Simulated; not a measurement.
# K2Mn2F6, r2SCAN +U: a self-consistent calculation at fixed positions

Program: an electronic-structure code (development build), plane waves with its own PAW datasets. The cell is a known structure type with other elements put in, at an estimated volume. It was generated, and needn't be a real material.

## Input

Lengths are in Å, energies in eV and positions fractional. Keys for the starting density, mixing and convergence are left out.

```yaml
crystal:
  lattice:
    - [-2.951364, 2.951364, 3.954759]
    - [2.951364, -2.951364, 3.954759]
    - [2.951364, 2.951364, -3.954759]
  atoms:
    - { symbol: K, position: [0.25, 0.25, 0.0] }
    - { symbol: K, position: [0.75, 0.75, 0.0] }
    - { symbol: Mn, position: [0.5, 0.0, 0.5], spin: 4.5 }
    - { symbol: Mn, position: [0.0, 0.5, 0.5], spin: 4.5 }
    - { symbol: F, position: [0.75, 0.25, 0.5] }
    - { symbol: F, position: [0.25, 0.75, 0.5] }
    - { symbol: F, position: [0.723, 0.223, 0.946] }
    - { symbol: F, position: [0.223, 0.277, 0.5] }
    - { symbol: F, position: [0.277, 0.777, 0.054] }
    - { symbol: F, position: [0.777, 0.723, 0.5] }
kpoints:
  mp_grid: { grid: [4, 4, 4], shift: [0.5, 0.5, 0.5] }
magnetization:
  spin_polarized: true
scf:
  occupations: { method: fermi_dirac }
hamiltonian:
  pseudopotentials: { kind: paw }
  xc: r2scan
  hubbard:
    projectors: atomic
    sites: [{ species: Mn, l: d, u_eff: 2.78 }]
    double_counting: amf
basis:
  ecutwfc: 500
```

## Result

- Free energy: -15763.8816 eV per cell, -1576.3882 eV per atom (its zero depends on the PAW datasets)
- Energy extrapolated to zero smearing: -15763.8816 eV per cell
- Valence electrons: 90
- k-points at the start of the run: 32 (the crystal's symmetry wasn't imposed)
- Spin: collinear
- Total spin moment of the cell: about 2.0 μB

Electrons near each atom are the smooth valence density's integral over a sphere (radii in Å: K 1.40, Mn 1.40, F 0.96). The spheres may overlap, only waves up to 11 Å⁻¹ are summed, and the values aren't ionic charges. The spin moments are the program's own, from other spheres that don't overlap.

| Atom | Electrons | Spin moment, μB |
|---|---|---|
| K 1 | 7.82 | 0.00 |
| K 2 | 7.82 | 0.00 |
| Mn 3 | 14.91 | 0.79 |
| Mn 4 | 14.91 | 0.79 |
| F 5 | 6.79 | 0.01 |
| F 6 | 6.79 | 0.01 |
| F 7 | 6.79 | 0.02 |
| F 8 | 6.79 | 0.02 |
| F 9 | 6.79 | 0.02 |
| F 10 | 6.79 | 0.02 |

Long-wave Fourier components of the smooth valence density, as its integral over the cell times exp(-iG·r), in electrons:

| h k l | d, Å | Re | Im |
|---|---|---|---|
| 0 0 1 | 4.174 | -24.5 | 0.00 |
| 1 -1 0 | 4.174 | -24.5 | 0.00 |
| 1 1 -1 | 3.955 | 23.5 | 0.00 |
| 1 -1 1 | 2.951 | 20.7 | 0.00 |
| 1 -1 -1 | 2.951 | 20.6 | 0.00 |
| 0 2 -1 | 2.871 | -19.6 | 0.00 |
| 1 1 0 | 2.871 | -19.7 | 0.00 |
| 1 1 -2 | 2.871 | -19.6 | 0.00 |
| 2 0 -1 | 2.871 | -19.7 | 0.00 |
| 0 1 1 | 2.504 | 6.49 | 0.00 |
| 0 1 -2 | 2.504 | -6.45 | 0.00 |
| 1 0 1 | 2.504 | -6.49 | 0.00 |
| 1 0 -2 | 2.504 | 6.45 | 0.00 |
| 1 -2 0 | 2.504 | -6.45 | 0.00 |

This state isn't known to be the ground state.
